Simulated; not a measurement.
# NiP, PBE: a self-consistent calculation at fixed positions

Program: an electronic-structure code (development build), plane waves with its own PAW datasets. The cell is a known structure type with other elements put in, at an estimated volume. It was generated, and needn't be a real material.

## Input

Lengths are in Å, energies in eV and positions fractional. Keys for the starting density, mixing and convergence are left out.

```yaml
crystal:
  lattice:
    - [0.0, 2.424355, 2.424355]
    - [2.424355, 0.0, 2.424355]
    - [2.424355, 2.424355, 0.0]
  atoms:
    - { symbol: Ni, position: [0.0, 0.0, 0.0] }
    - { symbol: P, position: [0.5, 0.5, 0.5] }
kpoints:
  mp_grid: { grid: [6, 6, 6], shift: [0.0, 0.0, 0.0] }
magnetization:
  spin_polarized: false
scf:
  occupations: { method: gaussian, width: 0.0831 }
  lower_state_search: "off"
hamiltonian:
  pseudopotentials: { kind: paw }
  xc: pbe
basis:
  ecutwfc: 420
```

## Result

- Free energy: -6595.5287 eV per cell, -3297.7644 eV per atom (its zero depends on the PAW datasets)
- Energy extrapolated to zero smearing: -6595.5251 eV per cell
- Valence electrons: 23
- k-points at the start of the run: 16
- Spin: not polarised

Electrons near each atom are the smooth valence density's integral over a sphere (radii in Å: Ni 1.38, P 1.39). The spheres may overlap, only waves up to 11 Å⁻¹ are summed, and the values aren't ionic charges.

| Atom | Electrons |
|---|---|
| Ni 1 | 17.73 |
| P 2 | 4.60 |

Long-wave Fourier components of the smooth valence density, as the integral over the cell of the density times exp(-iG·r), in electrons:

| h k l | d, Å | Re | Im |
|---|---|---|---|
| 0 0 1 | 2.799 | 11.7 | 0.00 |
| 0 1 0 | 2.799 | 11.7 | 0.00 |
| 1 0 0 | 2.799 | 11.7 | 0.00 |
| 1 1 1 | 2.799 | 11.7 | 0.00 |
| 0 1 1 | 2.424 | 12.9 | 0.00 |
| 1 0 1 | 2.424 | 12.9 | 0.00 |
| 1 1 0 | 2.424 | 12.9 | 0.00 |
| 0 1 -1 | 1.714 | 9.06 | 0.00 |
| 1 0 -1 | 1.714 | 9.06 | 0.00 |
| 1 1 2 | 1.714 | 9.06 | 0.00 |
| 1 2 1 | 1.714 | 9.06 | 0.00 |
| 1 -1 0 | 1.714 | 9.06 | 0.00 |
| 2 1 1 | 1.714 | 9.06 | 0.00 |
| 0 1 2 | 1.462 | 7.77 | 0.00 |

This state isn't known to be the ground state. Spin polarisation was switched off, and a magnetic state may lie much lower.
